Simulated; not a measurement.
# Te3IZn4, r2SCAN: a self-consistent calculation at fixed positions

Program: an electronic-structure code (development build), plane waves with its own PAW datasets. The cell is a crystal's, with a point defect. It was generated, and needn't be a real material.

## Input

Lengths are in Å, energies in eV and positions fractional. Keys for the starting density, mixing and convergence are left out.

```yaml
crystal:
  lattice:
    - [-3.142843, -0.00846, 3.144293]
    - [3.145389, -6.298393, 3.163758]
    - [3.144752, 6.280836, 3.129281]
  atoms:
    - { symbol: Te, position: [0.963691, 0.150988, 0.354182] }
    - { symbol: Te, position: [0.981107, 0.606409, 0.880963] }
    - { symbol: I, position: [0.536316, 0.088497, 0.835094] }
    - { symbol: Te, position: [0.468464, 0.642492, 0.396013] }
    - { symbol: Zn, position: [0.026873, 0.007609, 0.999339] }
    - { symbol: Zn, position: [0.958482, 0.504347, 0.525833] }
    - { symbol: Zn, position: [0.527583, 0.974369, 0.503498] }
    - { symbol: Zn, position: [0.533362, 0.481049, 0.992889] }
kpoints:
  mp_grid: { grid: [4, 3, 3], shift: [0.0, 0.5, 0.0] }
magnetization:
  spin_polarized: false
scf:
  occupations: { method: fermi_dirac, width: 0.0116 }
  lower_state_search: "off"
hamiltonian:
  pseudopotentials: { kind: paw }
  xc: r2scan
total_charge: -1
basis:
  ecutwfc: 500
```

## Result

- Free energy: -41808.6759 eV per cell, -5226.0845 eV per atom (its zero depends on the PAW datasets)
- Energy extrapolated to zero smearing: -41808.6744 eV per cell
- Valence electrons: 114
- k-points at the start of the run: 19
- Spin: not polarised

Electrons near each atom are the smooth valence density's integral over a sphere (radii in Å: Te 1.40, I 1.40, Zn 1.40). The spheres may overlap, only waves up to 11 Å⁻¹ are summed, and the values aren't ionic charges.

| Atom | Electrons |
|---|---|
| Te 1 | 14.21 |
| Te 2 | 14.23 |
| I 3 | 15.23 |
| Te 4 | 14.23 |
| Zn 5 | 11.24 |
| Zn 6 | 11.23 |
| Zn 7 | 11.38 |
| Zn 8 | 11.19 |

Long-wave Fourier components of the smooth valence density, as its integral over the cell times exp(-iG·r), in electrons:

| h k l | d, Å | Re | Im |
|---|---|---|---|
| 0 1 0 | 7.278 | 0.99 | 0.63 |
| 0 0 1 | 7.251 | -1.70 | 5.33 |
| 0 1 -1 | 6.290 | 2.01 | -3.47 |
| 0 1 1 | 4.449 | -1.00 | -2.78 |
| 1 0 0 | 4.446 | -0.69 | 9.43 |
| 0 2 -1 | 3.799 | 7.67 | -12.2 |
| 1 1 0 | 3.798 | -0.94 | -5.26 |
| 1 0 -1 | 3.793 | 7.78 | 2.43 |
| 1 -1 0 | 3.789 | -9.39 | 4.76 |
| 0 1 -2 | 3.787 | -7.85 | 6.83 |
| 1 0 1 | 3.787 | 1.64 | -4.61 |
| 0 2 0 | 3.639 | 38.0 | -38.4 |
| 1 1 -1 | 3.637 | 34.2 | 43.8 |
| 0 0 2 | 3.625 | 31.6 | 39.7 |

This state isn't known to be the ground state.
